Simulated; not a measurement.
# Ge4Pt4Se4, LDA: a self-consistent calculation at fixed positions

Program: an electronic-structure code (development build), plane waves with its own PAW datasets. The cell is strained, with displaced atoms. It was generated, and needn't be a real material.

## Input

Lengths are in Å, energies in eV and positions fractional. Keys for the starting density, mixing and convergence are left out.

```yaml
crystal:
  lattice:
    - [6.150071, -0.006196, -0.007434]
    - [-0.006255, 6.33048, 0.066645]
    - [-0.007406, 0.065767, 5.928628]
  atoms:
    - { symbol: Ge, position: [0.353825, 0.195851, 0.57972] }
    - { symbol: Ge, position: [0.575202, 0.854863, 0.163562] }
    - { symbol: Ge, position: [0.144944, 0.191566, 0.058387] }
    - { symbol: Ge, position: [0.902728, 0.902538, 0.627527] }
    - { symbol: Pt, position: [0.984762, 0.782785, 0.985084] }
    - { symbol: Pt, position: [0.96478, 0.302754, 0.485728] }
    - { symbol: Pt, position: [0.476338, 0.714934, 0.529102] }
    - { symbol: Pt, position: [0.479423, 0.292918, 0.017247] }
    - { symbol: Se, position: [0.604777, 0.382521, 0.347648] }
    - { symbol: Se, position: [0.416295, 0.654892, 0.917774] }
    - { symbol: Se, position: [0.865536, 0.28348, 0.87628] }
    - { symbol: Se, position: [0.149129, 0.631543, 0.336022] }
kpoints:
  mp_grid: { grid: [3, 3, 3], shift: [0.5, 0.0, 0.5] }
magnetization:
  spin_polarized: false
scf:
  occupations: { method: fermi_dirac }
  lower_state_search: "off"
hamiltonian:
  pseudopotentials: { kind: paw }
  xc: lda
basis:
  ecutwfc: 420
```

## Result

- Free energy: -87374.7129 eV per cell, -7281.2261 eV per atom (its zero depends on the PAW datasets)
- Energy extrapolated to zero smearing: -87374.6513 eV per cell
- Valence electrons: 192
- k-points at the start of the run: 14
- Spin: not polarised

Electrons near each atom are the smooth valence density's integral over a sphere (radii in Å: Ge 1.40, Pt 1.40, Se 1.40). The spheres may overlap, only waves up to 11 Å⁻¹ are summed, and the values aren't ionic charges.

| Atom | Electrons |
|---|---|
| Ge 1 | 12.84 |
| Ge 2 | 13.15 |
| Ge 3 | 13.55 |
| Ge 4 | 12.90 |
| Pt 5 | 17.00 |
| Pt 6 | 17.17 |
| Pt 7 | 17.22 |
| Pt 8 | 17.55 |
| Se 9 | 15.65 |
| Se 10 | 15.50 |
| Se 11 | 15.47 |
| Se 12 | 15.24 |

Long-wave Fourier components of the smooth valence density, as the integral over the cell of the density times exp(-iG·r), in electrons:

| h k l | d, Å | Re | Im |
|---|---|---|---|
| 0 1 0 | 6.329 | -14.4 | -6.87 |
| 1 0 0 | 6.150 | -6.57 | -5.58 |
| 0 0 1 | 5.928 | 5.62 | -5.80 |
| 1 -1 0 | 4.415 | 8.65 | 12.7 |
| 1 1 0 | 4.407 | 18.7 | -1.84 |
| 0 1 1 | 4.374 | 8.68 | 11.4 |
| 0 1 -1 | 4.281 | 3.46 | -11.4 |
| 1 0 -1 | 4.273 | 4.24 | -12.6 |
| 1 0 1 | 4.263 | -5.56 | 9.16 |
| 1 -1 -1 | 3.570 | 14.2 | -19.9 |
| 1 1 1 | 3.559 | 8.32 | 17.3 |
| 1 1 -1 | 3.514 | -2.91 | 2.59 |
| 1 -1 1 | 3.513 | 2.74 | 1.18 |
| 0 2 0 | 3.165 | -67.8 | 12.7 |

This state isn't known to be the ground state.
